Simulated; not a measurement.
# MgSr2Be2, r2SCAN: a self-consistent calculation at fixed positions

Program: an electronic-structure code (development build), plane waves with its own PAW datasets. The cell is a known structure type with other elements put in, at an estimated volume. It was generated, and needn't be a real material.

## Input

Lengths are in Å, energies in eV and positions fractional. Keys for the starting density, mixing and convergence are left out.

```yaml
crystal:
  lattice:
    - [1.848756, 3.202134, 0.0]
    - [-1.848756, 3.202134, 0.0]
    - [0.0, 0.0, 6.365833]
  atoms:
    - { symbol: Mg, position: [0.0, 0.0, 0.0] }
    - { symbol: Sr, position: [0.33333, 0.33334, 0.2759] }
    - { symbol: Sr, position: [0.66667, 0.66666, 0.7241] }
    - { symbol: Be, position: [0.33333, 0.33334, 0.622] }
    - { symbol: Be, position: [0.66667, 0.66666, 0.378] }
kpoints:
  mp_grid: { grid: [6, 6, 3], shift: [0.0, 0.0, 0.0] }
magnetization:
  spin_polarized: false
scf:
  occupations: { method: fermi_dirac }
  lower_state_search: "off"
hamiltonian:
  pseudopotentials: { kind: paw }
  xc: r2scan
basis:
  ecutwfc: 500
```

## Result

- Free energy: -9207.4500 eV per cell, -1841.4900 eV per atom (its zero depends on the PAW datasets)
- Energy extrapolated to zero smearing: -9207.3753 eV per cell
- Valence electrons: 34
- k-points at the start of the run: 17
- Spin: not polarised

Electrons near each atom are the smooth valence density's integral over a sphere (radii in Å: Mg 1.40, Sr 1.40, Be 1.31). The spheres may overlap, only waves up to 11 Å⁻¹ are summed, and the values aren't ionic charges.

| Atom | Electrons |
|---|---|
| Mg 1 | 9.20 |
| Sr 2 | 8.86 |
| Sr 3 | 8.86 |
| Be 4 | 2.49 |
| Be 5 | 2.49 |

Long-wave Fourier components of the smooth valence density, as its integral over the cell times exp(-iG·r), in electrons:

| h k l | d, Å | Re | Im |
|---|---|---|---|
| 0 0 1 | 6.366 | 4.07 | 0.00 |
| 0 1 0 | 3.202 | 1.48 | 0.00 |
| 1 0 0 | 3.202 | 1.48 | 0.00 |
| 1 1 0 | 3.202 | 1.48 | 0.00 |
| 0 0 2 | 3.183 | -2.07 | 0.00 |
| 0 1 1 | 2.861 | 1.14 | 0.00 |
| 0 1 -1 | 2.861 | 14.7 | 0.00 |
| 1 0 1 | 2.861 | 1.14 | 0.00 |
| 1 0 -1 | 2.861 | 14.7 | 0.00 |
| 1 1 1 | 2.861 | 14.7 | 0.00 |
| 1 1 -1 | 2.861 | 1.14 | 0.00 |
| 0 1 2 | 2.257 | 10.5 | 0.00 |
| 0 1 -2 | 2.257 | 7.61 | 0.00 |
| 1 0 2 | 2.257 | 10.5 | 0.00 |

This state isn't known to be the ground state.
